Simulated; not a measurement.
# O2Sc2H2, a composed functional: a self-consistent calculation at fixed positions

Program: an electronic-structure code (development build), plane waves with its own PAW datasets. The cell is a known structure type with other elements put in, at an estimated volume. It was generated, and needn't be a real material.

## Input

Lengths are in Å, energies in eV and positions fractional. Keys for the starting density, mixing and convergence are left out.

```yaml
crystal:
  lattice:
    - [3.357923, 0.0, 0.0]
    - [0.0, 3.352056, 0.0]
    - [1.345076, 0.0, 5.58173]
  atoms:
    - { symbol: O, position: [0.937, 0.25, 0.227] }
    - { symbol: O, position: [0.063, 0.75, 0.773] }
    - { symbol: Sc, position: [0.491, 0.25, 0.829] }
    - { symbol: Sc, position: [0.509, 0.75, 0.171] }
    - { symbol: H, position: [0.668, 0.25, 0.386] }
    - { symbol: H, position: [0.332, 0.75, 0.614] }
kpoints:
  mp_grid: { grid: [6, 5, 3], shift: [0.5, 0.0, 0.0] }
magnetization:
  spin_polarized: false
scf:
  occupations: { method: fermi_dirac }
  lower_state_search: "off"
hamiltonian:
  pseudopotentials: { kind: paw }
  xc: { exchange: { slater: 0.48, rpbe: 0.52 }, correlation: lda }
basis:
  ecutwfc: 420
```

## Result

- Free energy: -5419.5886 eV per cell, -903.2648 eV per atom (its zero depends on the PAW datasets)
- Energy extrapolated to zero smearing: -5419.5151 eV per cell
- Valence electrons: 36
- k-points at the start of the run: 27
- Spin: not polarised

Electrons near each atom are the smooth valence density's integral over a sphere (radii in Å: O 0.95, Sc 1.40, H 0.66). The spheres may overlap, only waves up to 11 Å⁻¹ are summed, and the values aren't ionic charges.

| Atom | Electrons |
|---|---|
| O 1 | 5.74 |
| O 2 | 5.74 |
| Sc 3 | 9.83 |
| Sc 4 | 9.83 |
| H 5 | 0.79 |
| H 6 | 0.79 |

Long-wave Fourier components of the smooth valence density, as its integral over the cell times exp(-iG·r), in electrons:

| h k l | d, Å | Re | Im |
|---|---|---|---|
| 0 0 1 | 5.582 | 8.93 | 0.00 |
| 1 0 0 | 3.264 | -5.91 | 0.00 |
| 1 0 1 | 3.159 | 0.18 | 0.00 |
| 0 1 1 | 2.874 | 1.47 | 0.00 |
| 0 1 -1 | 2.874 | -1.47 | 0.00 |
| 0 0 2 | 2.791 | -14.4 | 0.00 |
| 1 0 -1 | 2.568 | -8.11 | 0.00 |
| 1 0 2 | 2.420 | -0.58 | 0.00 |
| 1 1 0 | 2.339 | 2.93 | 0.00 |
| 1 -1 0 | 2.339 | -2.93 | 0.00 |
| 1 1 1 | 2.299 | -15.4 | 0.00 |
| 1 -1 1 | 2.299 | 15.4 | 0.00 |
| 0 1 2 | 2.145 | 6.41 | 0.00 |
| 0 1 -2 | 2.145 | -6.41 | 0.00 |

This state isn't known to be the ground state.
